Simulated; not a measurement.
# Li4K4Se4, PBE: a self-consistent calculation at fixed positions

Program: an electronic-structure code (development build), plane waves with its own PAW datasets. The cell is disordered. It was generated, and needn't be a real material.

## Input

Lengths are in Å, energies in eV and positions fractional. Keys for the starting density, mixing and convergence are left out.

```yaml
crystal:
  lattice:
    - [5.89938, 0.682514, -0.231224]
    - [0.082001, 7.20032, -0.249949]
    - [-0.046615, -1.05981, 7.115261]
  atoms:
    - { symbol: Li, position: [0.159004, 0.647073, 0.059445] }
    - { symbol: Li, position: [0.259342, 0.391384, 0.271713] }
    - { symbol: Li, position: [0.940645, 0.043661, 0.109036] }
    - { symbol: Li, position: [0.477312, 0.656894, 0.453221] }
    - { symbol: K, position: [0.851749, 0.330263, 0.479505] }
    - { symbol: K, position: [0.723176, 0.733636, 0.829789] }
    - { symbol: K, position: [0.446471, 0.977906, 0.231263] }
    - { symbol: K, position: [0.989247, 0.840657, 0.450575] }
    - { symbol: Se, position: [0.740347, 0.562368, 0.175337] }
    - { symbol: Se, position: [0.487334, 0.411791, 0.912364] }
    - { symbol: Se, position: [0.773032, 0.134413, 0.797092] }
    - { symbol: Se, position: [0.140888, 0.250743, 0.931607] }
kpoints:
  mp_grid: { grid: [3, 3, 3], shift: [0.0, 0.0, 0.5] }
magnetization:
  spin_polarized: false
scf:
  occupations: { method: fermi_dirac }
  lower_state_search: "off"
hamiltonian:
  pseudopotentials: { kind: paw }
  xc: pbe
basis:
  ecutwfc: 420
```

## Result

- Free energy: -28845.9335 eV per cell, -2403.8278 eV per atom (its zero depends on the PAW datasets)
- Energy extrapolated to zero smearing: -28845.8393 eV per cell
- Valence electrons: 112
- k-points at the start of the run: 14
- Spin: not polarised

Electrons near each atom are the smooth valence density's integral over a sphere (radii in Å: Li 1.40, K 1.40, Se 1.40). The spheres may overlap, only waves up to 11 Å⁻¹ are summed, and the values aren't ionic charges.

| Atom | Electrons |
|---|---|
| Li 1 | 2.67 |
| Li 2 | 2.62 |
| Li 3 | 2.74 |
| Li 4 | 2.64 |
| K 5 | 7.92 |
| K 6 | 7.95 |
| K 7 | 7.90 |
| K 8 | 7.94 |
| Se 9 | 15.08 |
| Se 10 | 15.08 |
| Se 11 | 15.13 |
| Se 12 | 15.04 |

Long-wave Fourier components of the smooth valence density, as the integral over the cell of the density times exp(-iG·r), in electrons:

| h k l | d, Å | Re | Im |
|---|---|---|---|
| 0 0 1 | 7.069 | 28.2 | 4.56 |
| 0 1 0 | 7.035 | -11.7 | -17.4 |
| 1 0 0 | 5.890 | 0.74 | 23.4 |
| 0 1 -1 | 5.492 | -31.0 | -23.3 |
| 1 1 0 | 4.805 | 4.18 | -8.44 |
| 1 0 -1 | 4.616 | -4.59 | -4.50 |
| 0 1 1 | 4.599 | 8.44 | -8.20 |
| 1 0 1 | 4.439 | -15.2 | -3.02 |
| 1 1 -1 | 4.289 | 9.74 | -15.5 |
| 1 -1 0 | 4.274 | 18.6 | 0.63 |
| 1 -1 1 | 3.791 | 1.67 | 9.05 |
| 1 1 1 | 3.719 | -22.5 | 11.2 |
| 1 -1 -1 | 3.538 | 39.3 | -2.85 |
| 0 0 2 | 3.534 | -0.88 | 23.3 |

This state isn't known to be the ground state.
